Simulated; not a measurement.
# SeO2Gd2, r2SCAN: a self-consistent calculation at fixed positions

Program: an electronic-structure code (development build), plane waves with its own PAW datasets. The cell is strained, with displaced atoms. It was generated, and needn't be a real material.

## Input

Lengths are in Å, energies in eV and positions fractional. Keys for the starting density, mixing and convergence are left out.

```yaml
crystal:
  lattice:
    - [4.093866, 0.123897, 0.024066]
    - [-1.939635, 3.35181, 0.013724]
    - [0.04259, 0.052634, 6.690323]
  atoms:
    - { symbol: Se, position: [0.017096, 0.024622, 0.992656] }
    - { symbol: O, position: [0.282333, 0.602819, 0.635471] }
    - { symbol: O, position: [0.631429, 0.353214, 0.373255] }
    - { symbol: Gd, position: [0.284568, 0.656547, 0.295717] }
    - { symbol: Gd, position: [0.632037, 0.300887, 0.723037] }
kpoints:
  mp_grid: { grid: [5, 5, 3], shift: [0.5, 0.5, 0.0] }
magnetization:
  spin_polarized: false
scf:
  occupations: { method: fermi_dirac, width: 0.0849 }
  lower_state_search: standard
hamiltonian:
  pseudopotentials: { kind: paw }
  xc: r2scan
basis:
  ecutwfc: 500
```

## Result

- Free energy: -25301.2869 eV per cell, -5060.2574 eV per atom (its zero depends on the PAW datasets)
- Energy extrapolated to zero smearing: -25301.1700 eV per cell
- Valence electrons: 64
- k-points at the start of the run: 38
- Spin: not polarised

Electrons near each atom are the smooth valence density's integral over a sphere (radii in Å: Se 1.40, O 0.95, Gd 1.40). The spheres may overlap, only waves up to 11 Å⁻¹ are summed, and the values aren't ionic charges.

| Atom | Electrons |
|---|---|
| Se 1 | 15.19 |
| O 2 | 5.69 |
| O 3 | 5.68 |
| Gd 4 | 15.76 |
| Gd 5 | 15.77 |

Long-wave Fourier components of the smooth valence density, as its integral over the cell times exp(-iG·r), in electrons:

| h k l | d, Å | Re | Im |
|---|---|---|---|
| 0 0 1 | 6.689 | -0.16 | 1.31 |
| 1 0 0 | 3.605 | -3.06 | -5.44 |
| 1 -1 0 | 3.414 | -4.89 | -1.63 |
| 0 1 0 | 3.409 | -5.32 | -4.16 |
| 0 0 2 | 3.345 | -9.41 | 3.53 |
| 1 0 1 | 3.198 | 3.94 | -1.87 |
| 1 0 -1 | 3.150 | 28.2 | 3.99 |
| 0 1 1 | 3.055 | 31.4 | 0.33 |
| 1 -1 1 | 3.044 | 25.9 | 1.90 |
| 1 -1 -1 | 3.038 | 5.87 | -1.21 |
| 0 1 -1 | 3.019 | 3.85 | -3.83 |
| 1 0 2 | 2.474 | 16.8 | 0.41 |
| 1 0 -2 | 2.430 | 16.2 | 0.56 |
| 0 1 2 | 2.405 | 14.9 | -0.08 |

This state isn't known to be the ground state.
